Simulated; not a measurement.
# CdCrF6, r2SCAN: a self-consistent calculation at fixed positions

Program: an electronic-structure code (development build), plane waves with its own PAW datasets. The cell is strained, with displaced atoms. It was generated, and needn't be a real material.

## Input

Lengths are in Å, energies in eV and positions fractional. Keys for the starting density, mixing and convergence are left out.

```yaml
crystal:
  lattice:
    - [2.567509, 4.465051, -0.030192]
    - [-2.691128, 4.536423, -0.006125]
    - [0.019239, -3.01963, 4.785705]
  atoms:
    - { symbol: Cd, position: [0.490187, 0.502931, 0.49441] }
    - { symbol: Cr, position: [0.978245, 0.998004, 0.983019] }
    - { symbol: F, position: [0.178888, 0.679735, 0.7614] }
    - { symbol: F, position: [0.908972, 0.240386, 0.789039] }
    - { symbol: F, position: [0.605174, 0.929438, 0.739434] }
    - { symbol: F, position: [0.785777, 0.346242, 0.206666] }
    - { symbol: F, position: [0.067253, 0.787927, 0.237706] }
    - { symbol: F, position: [0.387549, 0.097954, 0.255152] }
kpoints:
  mp_grid: { grid: [4, 4, 4], shift: [0.0, 0.0, 0.0] }
magnetization:
  spin_polarized: false
scf:
  occupations: { method: fermi_dirac }
  lower_state_search: "off"
hamiltonian:
  pseudopotentials: { kind: paw }
  xc: r2scan
basis:
  ecutwfc: 500
```

## Result

- Free energy: -16511.1489 eV per cell, -2063.8936 eV per atom (its zero depends on the PAW datasets)
- Energy extrapolated to zero smearing: -16510.9803 eV per cell
- Valence electrons: 76
- k-points at the start of the run: 36
- Spin: not polarised

Electrons near each atom are the smooth valence density's integral over a sphere (radii in Å: Cd 1.40, Cr 1.40, F 0.96). The spheres may overlap, only waves up to 11 Å⁻¹ are summed, and the values aren't ionic charges.

| Atom | Electrons |
|---|---|
| Cd 1 | 18.54 |
| Cr 2 | 14.75 |
| F 3 | 6.76 |
| F 4 | 6.72 |
| F 5 | 6.71 |
| F 6 | 6.73 |
| F 7 | 6.69 |
| F 8 | 6.70 |

Long-wave Fourier components of the smooth valence density, as its integral over the cell times exp(-iG·r), in electrons:

| h k l | d, Å | Re | Im |
|---|---|---|---|
| 0 0 1 | 4.773 | -1.72 | 0.55 |
| 0 1 0 | 4.380 | 1.38 | -0.20 |
| 1 1 -1 | 4.303 | -0.60 | -1.28 |
| 1 0 0 | 4.266 | 0.15 | 1.54 |
| 0 1 -1 | 3.860 | 28.7 | -3.98 |
| 1 0 -1 | 3.822 | 30.4 | 1.81 |
| 1 1 0 | 3.796 | 28.5 | 3.07 |
| 0 1 1 | 2.829 | 16.3 | -0.35 |
| 1 1 -2 | 2.813 | 19.4 | -2.60 |
| 1 0 1 | 2.782 | 21.5 | 5.30 |
| 1 2 -1 | 2.636 | 9.29 | 0.98 |
| 1 -1 0 | 2.628 | 3.86 | -0.84 |
| 2 1 -1 | 2.575 | 7.81 | 2.32 |
| 1 0 -2 | 2.427 | -9.24 | -1.61 |

This state isn't known to be the ground state.
